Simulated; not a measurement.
# C8Sc6Rh2, a composed functional: a self-consistent calculation at fixed positions

Program: an electronic-structure code (development build), plane waves with its own PAW datasets. The cell is strained, with displaced atoms. It was generated, and needn't be a real material.

## Input

Lengths are in Å, energies in eV and positions fractional. Keys for the starting density, mixing and convergence are left out.

```yaml
crystal:
  lattice:
    - [5.7938, -0.140632, -0.023095]
    - [3.050773, -6.284387, -0.109441]
    - [1.626957, -0.124922, -5.301336]
  atoms:
    - { symbol: C, position: [0.287272, 0.261661, 0.928841] }
    - { symbol: C, position: [0.454504, 0.26073, 0.078582] }
    - { symbol: C, position: [0.703347, 0.747205, 0.078636] }
    - { symbol: C, position: [0.550643, 0.737916, 0.929907] }
    - { symbol: Sc, position: [0.309799, 0.386393, 0.497395] }
    - { symbol: Sc, position: [0.694428, 0.616885, 0.502914] }
    - { symbol: Sc, position: [0.749659, 0.003704, 0.763917] }
    - { symbol: Sc, position: [0.243797, 0.000962, 0.245862] }
    - { symbol: C, position: [0.043487, 0.749471, 0.422028] }
    - { symbol: C, position: [0.213155, 0.741962, 0.585397] }
    - { symbol: C, position: [0.950071, 0.265013, 0.578083] }
    - { symbol: C, position: [0.793114, 0.255293, 0.41819] }
    - { symbol: Rh, position: [0.267117, 0.000858, 0.738021] }
    - { symbol: Rh, position: [0.736491, 0.002944, 0.256586] }
    - { symbol: Sc, position: [0.185677, 0.62752, 0.997698] }
    - { symbol: Sc, position: [0.818704, 0.375596, 0.99313] }
kpoints:
  mp_grid: { grid: [4, 3, 4], shift: [0.0, 0.0, 0.5] }
magnetization:
  spin_polarized: false
scf:
  occupations: { method: fermi_dirac }
  lower_state_search: "off"
hamiltonian:
  pseudopotentials: { kind: paw }
  xc: { exchange: r2scan, correlation: pbe }
basis:
  ecutwfc: 500
```

## Result

- Free energy: -27696.4318 eV per cell, -1731.0270 eV per atom (its zero depends on the PAW datasets)
- Energy extrapolated to zero smearing: -27696.3644 eV per cell
- Valence electrons: 132
- k-points at the start of the run: 24
- Spin: not polarised

Electrons near each atom are the smooth valence density's integral over a sphere (radii in Å: C 1.06, Sc 1.40, Rh 1.40). The spheres may overlap, only waves up to 11 Å⁻¹ are summed, and the values aren't ionic charges.

| Atom | Electrons |
|---|---|
| C 1 | 4.10 |
| C 2 | 4.13 |
| C 3 | 4.18 |
| C 4 | 4.18 |
| Sc 5 | 9.73 |
| Sc 6 | 9.75 |
| Sc 7 | 9.83 |
| Sc 8 | 9.83 |
| C 9 | 4.04 |
| C 10 | 4.04 |
| C 11 | 4.09 |
| C 12 | 4.06 |
| Rh 13 | 16.52 |
| Rh 14 | 16.57 |
| Sc 15 | 9.75 |
| Sc 16 | 9.76 |

Long-wave Fourier components of the smooth valence density, as its integral over the cell times exp(-iG·r), in electrons:

| h k l | d, Å | Re | Im |
|---|---|---|---|
| 0 1 0 | 6.206 | 20.3 | -0.35 |
| 0 0 1 | 5.293 | -0.44 | 0.23 |
| 1 1 0 | 5.122 | -1.75 | -0.06 |
| 1 0 0 | 4.982 | -1.56 | 0.16 |
| 1 1 1 | 4.360 | 13.8 | 0.29 |
| 1 0 1 | 4.199 | 13.4 | 0.42 |
| 0 1 1 | 4.092 | -0.28 | -0.60 |
| 0 1 -1 | 3.966 | 0.17 | 0.60 |
| 1 2 0 | 3.374 | -1.84 | 0.36 |
| 1 -1 0 | 3.255 | -2.79 | 0.29 |
| 1 1 -1 | 3.244 | -13.5 | 0.99 |
| 1 0 -1 | 3.240 | -12.6 | 0.77 |
| 1 2 1 | 3.156 | -6.78 | 0.12 |
| 0 2 0 | 3.103 | 17.0 | -0.34 |

This state isn't known to be the ground state.
